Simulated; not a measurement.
# AlTiNi2, PBE: a self-consistent calculation at fixed positions

Program: an electronic-structure code (development build), plane waves with its own PAW datasets. The cell is a known structure type with other elements put in, then strained and with its atoms displaced. It was generated, and needn't be a real material.

## Input

Lengths are in Å, energies in eV and positions fractional. Keys for the starting density, mixing and convergence are left out.

```yaml
crystal:
  lattice:
    - [0.058869, 3.020914, 2.944128]
    - [2.919105, 0.040948, 2.96205]
    - [2.956491, 3.076221, 0.003561]
  atoms:
    - { symbol: Al, position: [0.016365, 0.9954, 0.995868] }
    - { symbol: Ti, position: [0.455755, 0.489568, 0.524435] }
    - { symbol: Ni, position: [0.222319, 0.235292, 0.273064] }
    - { symbol: Ni, position: [0.747899, 0.74581, 0.77481] }
kpoints:
  mp_grid: { grid: [5, 5, 5], shift: [0.5, 0.5, 0.0] }
magnetization:
  spin_polarized: false
scf:
  occupations: { method: fermi_dirac }
  lower_state_search: "off"
hamiltonian:
  pseudopotentials: { kind: paw }
  xc: pbe
basis:
  ecutwfc: 420
```

## Result

- Free energy: -14718.9658 eV per cell, -3679.7414 eV per atom (its zero depends on the PAW datasets)
- Energy extrapolated to zero smearing: -14718.9163 eV per cell
- Valence electrons: 51
- k-points at the start of the run: 63
- Spin: not polarised

Electrons near each atom are the smooth valence density's integral over a sphere (radii in Å: Al 1.40, Ti 1.40, Ni 1.38). The spheres may overlap, only waves up to 11 Å⁻¹ are summed, and the values aren't ionic charges.

| Atom | Electrons |
|---|---|
| Al 1 | 2.50 |
| Ti 2 | 11.17 |
| Ni 3 | 17.87 |
| Ni 4 | 17.90 |

Long-wave Fourier components of the smooth valence density, as the integral over the cell of the density times exp(-iG·r), in electrons:

| h k l | d, Å | Re | Im |
|---|---|---|---|
| 1 1 1 | 3.459 | -10.5 | -1.60 |
| 0 0 1 | 3.453 | -6.95 | 1.25 |
| 0 1 0 | 3.396 | -6.18 | -0.45 |
| 1 0 0 | 3.369 | -4.52 | -2.08 |
| 1 0 1 | 3.027 | -19.4 | 2.44 |
| 1 1 0 | 2.951 | -19.3 | -1.72 |
| 0 1 1 | 2.907 | -19.2 | 1.85 |
| 1 1 2 | 2.132 | 26.7 | -3.02 |
| 0 1 -1 | 2.118 | 26.3 | 5.66 |
| 2 1 1 | 2.108 | 25.7 | 4.35 |
| 1 2 1 | 2.079 | 26.0 | 2.59 |
| 1 -1 0 | 2.063 | 26.1 | 1.78 |
| 1 0 -1 | 2.063 | 25.1 | 7.23 |
| 1 0 2 | 1.832 | -6.16 | 0.49 |

This state isn't known to be the ground state. Spin polarisation was switched off, and a magnetic state may lie much lower.
